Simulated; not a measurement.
# AgBiSe2, LDA: a self-consistent calculation at fixed positions

Program: an electronic-structure code (development build), plane waves with its own PAW datasets. The cell is strained, with displaced atoms. It was generated, and needn't be a real material.

## Input

Lengths are in Å, energies in eV and positions fractional. Keys for the starting density, mixing and convergence are left out.

```yaml
crystal:
  lattice:
    - [1.240798, -3.996169, 5.7e-05]
    - [6.4e-05, 2.190795, -3.565041]
    - [5.814255, 3.996178, -0.000179]
  atoms:
    - { symbol: Ag, position: [0.986972, 0.984472, 0.980348] }
    - { symbol: Bi, position: [0.522927, 0.465241, 0.485342] }
    - { symbol: Se, position: [0.186208, 0.678209, 0.781362] }
    - { symbol: Se, position: [0.737366, 0.190297, 0.231692] }
kpoints:
  mp_grid: { grid: [5, 5, 3], shift: [0.5, 0.5, 0.0] }
magnetization:
  spin_polarized: false
scf:
  occupations: { method: fermi_dirac }
  lower_state_search: "off"
hamiltonian:
  pseudopotentials: { kind: paw }
  xc: lda
basis:
  ecutwfc: 420
```

## Result

- Free energy: -30311.2586 eV per cell, -7577.8146 eV per atom (its zero depends on the PAW datasets)
- Energy extrapolated to zero smearing: -30311.2557 eV per cell
- Valence electrons: 66
- k-points at the start of the run: 38
- Spin: not polarised

Electrons near each atom are the smooth valence density's integral over a sphere (radii in Å: Ag 1.40, Bi 1.40, Se 1.40). The spheres may overlap, only waves up to 11 Å⁻¹ are summed, and the values aren't ionic charges.

| Atom | Electrons |
|---|---|
| Ag 1 | 17.98 |
| Bi 2 | 12.66 |
| Se 3 | 14.97 |
| Se 4 | 14.93 |

Long-wave Fourier components of the smooth valence density, as the integral over the cell of the density times exp(-iG·r), in electrons:

| h k l | d, Å | Re | Im |
|---|---|---|---|
| 0 0 1 | 6.628 | 9.01 | 0.80 |
| 1 -1 -1 | 3.565 | -0.89 | 2.93 |
| 1 0 0 | 3.565 | 8.66 | 3.34 |
| 0 1 0 | 3.565 | 4.20 | -1.01 |
| 0 1 1 | 3.405 | 0.09 | -2.76 |
| 1 -1 0 | 3.405 | -0.94 | 0.65 |
| 1 0 -1 | 3.405 | 0.89 | -8.84 |
| 0 0 2 | 3.314 | -0.38 | 6.71 |
| 1 -1 -2 | 2.928 | 37.8 | -8.97 |
| 1 0 1 | 2.928 | 40.7 | 6.37 |
| 0 1 -1 | 2.928 | 38.8 | 9.85 |
| 0 1 2 | 2.679 | -0.56 | -0.57 |
| 1 0 -2 | 2.679 | -3.76 | -2.59 |
| 1 -1 1 | 2.679 | 4.23 | 3.22 |

This state isn't known to be the ground state.
